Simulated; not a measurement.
# Tb2P2O8, PBEsol +U: a self-consistent calculation at fixed positions

Program: an electronic-structure code (development build), plane waves with its own PAW datasets. The cell is strained, with displaced atoms. It was generated, and needn't be a real material.

## Input

Lengths are in Å, energies in eV and positions fractional. Keys for the starting density, mixing and convergence are left out.

```yaml
crystal:
  lattice:
    - [-3.494947, 3.54551, 3.079078]
    - [3.533063, -3.463096, 3.028419]
    - [3.44171, 3.409859, -2.984829]
  atoms:
    - { symbol: Tb, position: [0.858905, 0.133019, 0.79049] }
    - { symbol: Tb, position: [0.115172, 0.871973, 0.280739] }
    - { symbol: P, position: [0.614905, 0.345698, 0.218815] }
    - { symbol: P, position: [0.351249, 0.61915, 0.731265] }
    - { symbol: O, position: [0.325923, 0.236971, 0.087618] }
    - { symbol: O, position: [0.21343, 0.649117, 0.940186] }
    - { symbol: O, position: [0.643395, 0.220178, 0.411182] }
    - { symbol: O, position: [0.236243, 0.312131, 0.555816] }
    - { symbol: O, position: [0.69716, 0.780615, 0.913958] }
    - { symbol: O, position: [0.792179, 0.71964, 0.431375] }
    - { symbol: O, position: [0.369794, 0.7666, 0.573766] }
    - { symbol: O, position: [0.775312, 0.379981, 0.091698] }
kpoints:
  mp_grid: { grid: [4, 4, 4], shift: [0.0, 0.5, 0.0] }
magnetization:
  spin_polarized: false
scf:
  occupations: { method: gaussian, width: 0.0116 }
hamiltonian:
  pseudopotentials: { kind: paw }
  xc: pbesol
  hubbard:
    projectors: all-electron-ortho-atomic
    sites: [{ species: Tb, l: f, u_eff: 5.82 }]
basis:
  ecutwfc: 420
```

## Result

- Free energy: -25637.2334 eV per cell, -2136.4361 eV per atom (its zero depends on the PAW datasets)
- Energy extrapolated to zero smearing: -25637.2334 eV per cell
- Valence electrons: 96
- k-points at the start of the run: 32
- Spin: not polarised

Electrons near each atom are the smooth valence density's integral over a sphere (radii in Å: Tb 1.40, P 1.39, O 0.95). The spheres may overlap, only waves up to 11 Å⁻¹ are summed, and the values aren't ionic charges.

| Atom | Electrons |
|---|---|
| Tb 1 | 16.73 |
| Tb 2 | 16.80 |
| P 3 | 11.55 |
| P 4 | 10.08 |
| O 5 | 6.07 |
| O 6 | 5.79 |
| O 7 | 5.95 |
| O 8 | 5.93 |
| O 9 | 5.83 |
| O 10 | 5.73 |
| O 11 | 6.11 |
| O 12 | 6.23 |

Eigenvalues of the Hubbard occupation matrices (for one spin):

- Tb 1 4f: 0.01 0.02 0.04 1.00 1.00 1.00 1.00
- Tb 2 4f: 0.01 0.02 0.04 1.00 1.00 1.00 1.00

Long-wave Fourier components of the smooth valence density, as its integral over the cell times exp(-iG·r), in electrons:

| h k l | d, Å | Re | Im |
|---|---|---|---|
| 1 -1 0 | 4.963 | -1.61 | -0.70 |
| 0 0 1 | 4.886 | 0.43 | -2.12 |
| 1 0 0 | 4.651 | 9.08 | 1.87 |
| 0 1 0 | 4.623 | 9.11 | 0.34 |
| 1 0 -1 | 4.565 | 11.2 | 6.60 |
| 0 1 -1 | 4.527 | -9.18 | -4.62 |
| 1 -1 -1 | 3.487 | 36.0 | 4.97 |
| 1 -1 1 | 3.476 | -39.5 | 1.59 |
| 1 1 -1 | 3.053 | -0.23 | -0.01 |
| 2 -1 0 | 2.807 | -5.06 | -3.18 |
| 1 0 1 | 2.792 | -5.04 | 2.92 |
| 2 -1 -1 | 2.791 | 0.58 | 9.25 |
| 1 -2 0 | 2.789 | -3.43 | -1.20 |
| 0 1 1 | 2.789 | 2.78 | -3.58 |

This state isn't known to be the ground state.
